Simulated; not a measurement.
# CCl2, a composed functional: a self-consistent calculation at fixed positions

Program: an electronic-structure code (development build), plane waves with its own PAW datasets. The system is an isolated atom, molecule or cluster in a periodic box.

## Input

Lengths are in Å, energies in eV and positions fractional. Keys for the starting density, mixing and convergence are left out.

```yaml
crystal:
  lattice:
    - [14.094838, 0.0, 0.0]
    - [0.0, 14.094838, 0.0]
    - [0.0, 0.0, 14.094838]
  atoms:
    - { symbol: C, position: [0.5, 0.5, 0.5] }
    - { symbol: Cl, position: [0.5, 0.5, 0.616937402] }
    - { symbol: Cl, position: [0.5, 0.5, 0.383062598] }
kpoints:
  mp_grid: { grid: [1, 1, 1], shift: [0.0, 0.0, 0.0] }
magnetization:
  spin_polarized: false
scf:
  occupations: { method: fermi_dirac, width: 0.0393 }
  lower_state_search: "off"
hamiltonian:
  pseudopotentials: { kind: paw }
  xc: { exchange: r2scan, correlation: pbe }
basis:
  ecutwfc: 500
```

## Result

- Free energy: -2413.3274 eV per cell, -804.4425 eV per atom (its zero depends on the PAW datasets)
- Energy extrapolated to zero smearing: -2413.2729 eV per cell
- Valence electrons: 18
- k-points at the start of the run: 1
- Spin: not polarised

Electrons near each atom are the smooth valence density's integral over a sphere (radii in Å: C 1.06, Cl 1.28). The spheres may overlap, only waves up to 11 Å⁻¹ are summed, and the values aren't ionic charges.

| Atom | Electrons |
|---|---|
| C 1 | 4.06 |
| Cl 2 | 6.42 |
| Cl 3 | 6.42 |

Long-wave Fourier components of the smooth valence density, as its integral over the cell times exp(-iG·r), in electrons:

| h k l | d, Å | Re | Im |
|---|---|---|---|
| 0 0 1 | 14.095 | -14.0 | 0.00 |
| 0 1 0 | 14.095 | -17.4 | 0.00 |
| 1 0 0 | 14.095 | -17.4 | 0.00 |
| 0 1 1 | 9.967 | 13.5 | 0.00 |
| 0 1 -1 | 9.967 | 13.5 | 0.00 |
| 1 0 1 | 9.967 | 13.5 | 0.00 |
| 1 0 -1 | 9.967 | 13.5 | 0.00 |
| 1 1 0 | 9.967 | 16.8 | 0.00 |
| 1 -1 0 | 9.967 | 16.8 | 0.00 |
| 1 1 1 | 8.138 | -13.1 | 0.00 |
| 1 1 -1 | 8.138 | -13.1 | 0.00 |
| 1 -1 1 | 8.138 | -13.1 | 0.00 |
| 1 -1 -1 | 8.138 | -13.1 | 0.00 |
| 0 0 2 | 7.047 | 4.92 | 0.00 |

This state isn't known to be the ground state.
